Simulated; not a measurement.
# LuBr3B, a composed functional: a self-consistent calculation at fixed positions

Program: an electronic-structure code (development build), plane waves with its own PAW datasets. The cell is a known structure type with other elements put in, then strained and with its atoms displaced. It was generated, and needn't be a real material.

## Input

Lengths are in Å, energies in eV and positions fractional. Keys for the starting density, mixing and convergence are left out.

```yaml
crystal:
  lattice:
    - [4.967269, 0.061201, -0.008126]
    - [0.061201, 5.030657, -0.0173]
    - [-0.008126, -0.0173, 4.979059]
  atoms:
    - { symbol: Lu, position: [0.003638, 0.984787, 0.97788] }
    - { symbol: Br, position: [0.004154, 0.518434, 0.505589] }
    - { symbol: Br, position: [0.497026, 0.990572, 0.509597] }
    - { symbol: Br, position: [0.516268, 0.49669, 0.9868] }
    - { symbol: B, position: [0.494932, 0.506697, 0.514209] }
kpoints:
  mp_grid: { grid: [4, 4, 4], shift: [0.5, 0.0, 0.0] }
magnetization:
  spin_polarized: false
scf:
  occupations: { method: fermi_dirac, width: 0.1089 }
  lower_state_search: "off"
hamiltonian:
  pseudopotentials: { kind: paw }
  xc: { exchange: slater, correlation: vwn5 }
basis:
  ecutwfc: 420
```

## Result

- Free energy: -22725.2427 eV per cell, -4545.0485 eV per atom (its zero depends on the PAW datasets)
- Energy extrapolated to zero smearing: -22725.1826 eV per cell
- Valence electrons: 49
- k-points at the start of the run: 32
- Spin: not polarised

Electrons near each atom are the smooth valence density's integral over a sphere (radii in Å: Lu 1.40, Br 1.40, B 1.15). The spheres may overlap, only waves up to 11 Å⁻¹ are summed, and the values aren't ionic charges.

| Atom | Electrons |
|---|---|
| Lu 1 | 22.49 |
| Br 2 | 6.03 |
| Br 3 | 6.03 |
| Br 4 | 6.04 |
| B 5 | 2.24 |

Long-wave Fourier components of the smooth valence density, as its integral over the cell times exp(-iG·r), in electrons:

| h k l | d, Å | Re | Im |
|---|---|---|---|
| 0 1 0 | 5.029 | 13.7 | 2.88 |
| 0 0 1 | 4.979 | 13.5 | 3.99 |
| 1 0 0 | 4.966 | 13.8 | -0.25 |
| 1 1 0 | 3.578 | 16.4 | 1.29 |
| 0 1 -1 | 3.551 | 16.4 | -1.25 |
| 0 1 1 | 3.526 | 15.8 | 3.23 |
| 1 0 -1 | 3.522 | 16.2 | -1.90 |
| 1 0 1 | 3.511 | 16.2 | 2.22 |
| 1 -1 0 | 3.491 | 16.2 | -2.72 |
| 1 1 -1 | 2.915 | 23.5 | -1.54 |
| 1 1 1 | 2.896 | 23.1 | 3.19 |
| 1 -1 1 | 2.862 | 23.2 | 0.14 |
| 1 -1 -1 | 2.855 | 22.5 | -4.52 |
| 0 2 0 | 2.515 | 21.4 | 2.74 |

This state isn't known to be the ground state.
